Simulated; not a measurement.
# Rb2Zn8As3P3, r2SCAN: a self-consistent calculation at fixed positions

Program: an electronic-structure code (development build), plane waves with its own PAW datasets. The cell is a stack of two films. It was generated, and needn't be a real material.

## Input

Lengths are in Å, energies in eV and positions fractional. Keys for the starting density, mixing and convergence are left out.

```yaml
crystal:
  lattice:
    - [10.110321, -0.050174, -0.086155]
    - [-0.02022, 4.096984, -0.037016]
    - [-0.07758, -0.082711, 9.186754]
  atoms:
    - { symbol: Rb, position: [0.229703, 0.278972, 0.122284] }
    - { symbol: Zn, position: [0.892468, 0.244811, 0.355847] }
    - { symbol: Zn, position: [0.889764, 0.757518, 0.118518] }
    - { symbol: Zn, position: [0.588395, 0.281168, 0.352265] }
    - { symbol: Zn, position: [0.576415, 0.748279, 0.121742] }
    - { symbol: As, position: [0.022859, 0.791277, 0.34774] }
    - { symbol: As, position: [0.45133, 0.758296, 0.351561] }
    - { symbol: As, position: [0.730748, 0.266416, 0.11992] }
    - { symbol: Rb, position: [0.534822, 0.504963, 0.843073] }
    - { symbol: Zn, position: [0.204691, 0.515166, 0.632958] }
    - { symbol: Zn, position: [0.191768, 0.03543, 0.842207] }
    - { symbol: Zn, position: [0.882505, 0.54202, 0.618035] }
    - { symbol: Zn, position: [0.88583, 0.015544, 0.849043] }
    - { symbol: P, position: [0.324746, 0.009478, 0.625194] }
    - { symbol: P, position: [0.764346, 0.040118, 0.630526] }
    - { symbol: P, position: [0.040679, 0.533053, 0.841052] }
kpoints:
  mp_grid: { grid: [2, 5, 2], shift: [0.0, 0.0, 0.0] }
magnetization:
  spin_polarized: false
scf:
  occupations: { method: fermi_dirac }
  lower_state_search: "off"
hamiltonian:
  pseudopotentials: { kind: paw }
  xc: r2scan
basis:
  ecutwfc: 500
```

## Result

- Free energy: -50033.0031 eV per cell, -3127.0627 eV per atom (its zero depends on the PAW datasets)
- Energy extrapolated to zero smearing: -50032.9631 eV per cell
- Valence electrons: 174
- k-points at the start of the run: 12
- Spin: not polarised

Electrons near each atom are the smooth valence density's integral over a sphere (radii in Å: Rb 1.40, Zn 1.40, As 1.40, P 1.39). The spheres may overlap, only waves up to 11 Å⁻¹ are summed, and the values aren't ionic charges.

| Atom | Electrons |
|---|---|
| Rb 1 | 7.47 |
| Zn 2 | 11.30 |
| Zn 3 | 11.19 |
| Zn 4 | 11.18 |
| Zn 5 | 11.26 |
| As 6 | 14.13 |
| As 7 | 14.04 |
| As 8 | 14.21 |
| Rb 9 | 7.48 |
| Zn 10 | 11.23 |
| Zn 11 | 11.26 |
| Zn 12 | 11.29 |
| Zn 13 | 11.22 |
| P 14 | 4.40 |
| P 15 | 4.47 |
| P 16 | 4.54 |

Long-wave Fourier components of the smooth valence density, as its integral over the cell times exp(-iG·r), in electrons:

| h k l | d, Å | Re | Im |
|---|---|---|---|
| 1 0 0 | 10.109 | 17.0 | 20.3 |
| 0 0 1 | 9.185 | -0.52 | -20.3 |
| 1 0 -1 | 6.856 | -25.1 | -5.98 |
| 1 0 1 | 6.741 | 19.4 | 25.4 |
| 2 0 0 | 5.054 | 8.15 | 8.60 |
| 0 0 2 | 4.592 | -22.4 | 5.16 |
| 2 0 -1 | 4.460 | -11.8 | 12.7 |
| 2 0 1 | 4.396 | -17.3 | -34.4 |
| 1 0 -2 | 4.208 | -12.9 | 2.34 |
| 1 0 2 | 4.154 | 8.34 | 3.37 |
| 0 1 0 | 4.096 | -2.29 | 6.52 |
| 1 -1 0 | 3.810 | -2.91 | -2.39 |
| 1 1 0 | 3.783 | 17.4 | 0.07 |
| 0 1 -1 | 3.767 | 7.55 | -2.60 |

This state isn't known to be the ground state.
